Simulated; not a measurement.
# Ni2Cr4Se8, r2SCAN: a self-consistent calculation at fixed positions

Program: an electronic-structure code (development build), plane waves with its own PAW datasets. The cell is a known structure type with other elements put in, at an estimated volume. It was generated, and needn't be a real material.

## Input

Lengths are in Å, energies in eV and positions fractional. Keys for the starting density, mixing and convergence are left out.

```yaml
crystal:
  lattice:
    - [0.0, 5.214705, 5.214705]
    - [5.214705, 0.0, 5.214705]
    - [5.214705, 5.214705, 0.0]
  atoms:
    - { symbol: Ni, position: [0.0, 0.0, 0.0] }
    - { symbol: Ni, position: [0.25, 0.25, 0.25] }
    - { symbol: Cr, position: [0.625, 0.625, 0.625] }
    - { symbol: Cr, position: [0.125, 0.625, 0.625] }
    - { symbol: Cr, position: [0.625, 0.625, 0.125] }
    - { symbol: Cr, position: [0.625, 0.125, 0.625] }
    - { symbol: Se, position: [0.3849, 0.3849, 0.3849] }
    - { symbol: Se, position: [0.4047, 0.8651, 0.8651] }
    - { symbol: Se, position: [0.3849, 0.3849, 0.8453] }
    - { symbol: Se, position: [0.8651, 0.4047, 0.8651] }
    - { symbol: Se, position: [0.8453, 0.3849, 0.3849] }
    - { symbol: Se, position: [0.8651, 0.8651, 0.8651] }
    - { symbol: Se, position: [0.3849, 0.8453, 0.3849] }
    - { symbol: Se, position: [0.8651, 0.8651, 0.4047] }
kpoints:
  mp_grid: { grid: [3, 3, 3], shift: [0.0, 0.0, 0.0] }
magnetization:
  spin_polarized: false
scf:
  occupations: { method: fermi_dirac }
  lower_state_search: "off"
hamiltonian:
  pseudopotentials: { kind: paw }
  xc: r2scan
basis:
  ecutwfc: 500
```

## Result

- Free energy: -69048.0682 eV per cell, -4932.0049 eV per atom (its zero depends on the PAW datasets)
- Energy extrapolated to zero smearing: -69047.6812 eV per cell
- Valence electrons: 220
- k-points at the start of the run: 4
- Spin: not polarised

Electrons near each atom are the smooth valence density's integral over a sphere (radii in Å: Ni 1.38, Cr 1.40, Se 1.40). The spheres may overlap, only waves up to 11 Å⁻¹ are summed, and the values aren't ionic charges.

| Atom | Electrons |
|---|---|
| Ni 1 | 17.48 |
| Ni 2 | 17.48 |
| Cr 3 | 13.35 |
| Cr 4 | 13.35 |
| Cr 5 | 13.35 |
| Cr 6 | 13.35 |
| Se 7 | 15.16 |
| Se 8 | 15.16 |
| Se 9 | 15.16 |
| Se 10 | 15.16 |
| Se 11 | 15.16 |
| Se 12 | 15.16 |
| Se 13 | 15.16 |
| Se 14 | 15.16 |

Long-wave Fourier components of the smooth valence density, as the integral over the cell of the density times exp(-iG·r), in electrons:

| h k l | d, Å | Re | Im |
|---|---|---|---|
| 0 0 1 | 6.021 | -8.47 | 8.47 |
| 0 1 0 | 6.021 | -8.47 | 8.47 |
| 1 0 0 | 6.021 | -8.47 | 8.47 |
| 1 1 1 | 6.021 | -8.47 | -8.47 |
| 0 1 -1 | 3.687 | 31.0 | 0.00 |
| 1 0 -1 | 3.687 | 31.0 | 0.00 |
| 1 1 2 | 3.687 | 31.0 | 0.00 |
| 1 2 1 | 3.687 | 31.0 | 0.00 |
| 1 -1 0 | 3.687 | 31.0 | 0.00 |
| 2 1 1 | 3.687 | 31.0 | 0.00 |
| 0 1 2 | 3.145 | 25.5 | 25.5 |
| 0 2 1 | 3.145 | 25.5 | 25.5 |
| 1 0 2 | 3.145 | 25.5 | 25.5 |
| 1 2 2 | 3.145 | 25.5 | -25.5 |

This state isn't known to be the ground state. Spin polarisation was switched off, and a magnetic state may lie much lower.
